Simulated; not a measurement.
# Nd8Tl4, r2SCAN +U: a self-consistent calculation at fixed positions

Program: an electronic-structure code (development build), plane waves with its own PAW datasets. The cell matches entry 1523453 of the Crystallography Open Database, at 1.030 times its volume per atom.

## Input

Lengths are in Å, energies in eV and positions fractional. Keys for the starting density, mixing and convergence are left out.

```yaml
crystal:
  lattice:
    - [2.78750305, 4.82809668, 0.0]
    - [-2.78750305, 4.82809668, 6.88392058]
    - [5.5750061, 0.0, 6.88392058]
  atoms:
    - { symbol: Nd, position: [0.0, 0.0, 0.0], spin: 3.0 }
    - { symbol: Nd, position: [0.5, 0.5, 0.5], spin: 3.0 }
    - { symbol: Nd, position: [0.25, 0.75, 0.75], spin: 3.0 }
    - { symbol: Nd, position: [0.75, 0.25, 0.25], spin: 3.0 }
    - { symbol: Tl, position: [0.375, 0.2917, 0.9583] }
    - { symbol: Tl, position: [0.875, 0.7917, 0.4583] }
    - { symbol: Tl, position: [0.12495, 0.20835, 0.54165] }
    - { symbol: Tl, position: [0.62495, 0.70835, 0.04165] }
    - { symbol: Nd, position: [0.125, 0.5417, 0.2083], spin: 3.0 }
    - { symbol: Nd, position: [0.625, 0.0417, 0.7083], spin: 3.0 }
    - { symbol: Nd, position: [0.37495, 0.95835, 0.29165], spin: 3.0 }
    - { symbol: Nd, position: [0.87495, 0.45835, 0.79165], spin: 3.0 }
kpoints:
  mp_grid: { grid: [4, 3, 3], shift: [0.5, 0.5, 0.5] }
magnetization:
  spin_polarized: true
scf:
  occupations: { method: fermi_dirac, width: 0.07 }
hamiltonian:
  pseudopotentials: { kind: paw }
  xc: r2scan
  hubbard: { projectors: atomic, sites: [{ species: Nd, l: f, u_eff: 3.72 }] }
basis:
  ecutwfc: 500
```

## Result

- Free energy: -104598.6619 eV per cell, -8716.5552 eV per atom (its zero depends on the PAW datasets)
- Energy extrapolated to zero smearing: -104598.5708 eV per cell
- Valence electrons: 164
- k-points at the start of the run: 18
- Spin: collinear
- Total spin moment of the cell: about 29.5 μB

Electrons near each atom are the smooth valence density's integral over a sphere (radii in Å: Nd 1.40, Tl 1.40). The spheres may overlap, only waves up to 11 Å⁻¹ are summed, and the values aren't ionic charges. The spin moments are the program's own, from other spheres that don't overlap.

| Atom | Electrons | Spin moment, μB |
|---|---|---|
| Nd 1 | 11.48 | 3.57 |
| Nd 2 | 11.48 | 3.57 |
| Nd 3 | 11.48 | 3.57 |
| Nd 4 | 11.48 | 3.57 |
| Tl 5 | 11.43 | -0.09 |
| Tl 6 | 11.43 | -0.09 |
| Tl 7 | 11.43 | -0.09 |
| Tl 8 | 11.43 | -0.09 |
| Nd 9 | 11.45 | 3.26 |
| Nd 10 | 11.45 | 3.26 |
| Nd 11 | 11.45 | 3.26 |
| Nd 12 | 11.45 | 3.26 |

Long-wave Fourier components of the smooth valence density, as its integral over the cell times exp(-iG·r), in electrons:

| h k l | d, Å | Re | Im |
|---|---|---|---|
| 0 1 -1 | 4.828 | -0.19 | 0.01 |
| 1 0 1 | 4.828 | -0.18 | -0.01 |
| 1 1 0 | 4.828 | -0.16 | 0.00 |
| 0 0 2 | 3.953 | 1.15 | 0.00 |
| 1 -1 0 | 3.953 | 1.15 | 0.00 |
| 0 2 0 | 3.953 | -1.14 | 0.00 |
| 1 1 2 | 3.953 | -1.15 | 0.00 |
| 1 0 -1 | 3.953 | -1.15 | 0.00 |
| 1 2 1 | 3.953 | 1.15 | 0.00 |
| 0 2 2 | 3.442 | -32.0 | 0.00 |
| 0 1 3 | 2.803 | 48.0 | 0.01 |
| 1 -2 -1 | 2.803 | 48.0 | 0.01 |
| 0 3 1 | 2.803 | 48.0 | -0.01 |
| 1 2 3 | 2.803 | 48.0 | 0.01 |

This state isn't known to be the ground state. An open f shell has many self-consistent states, and a run often ends in a higher one.
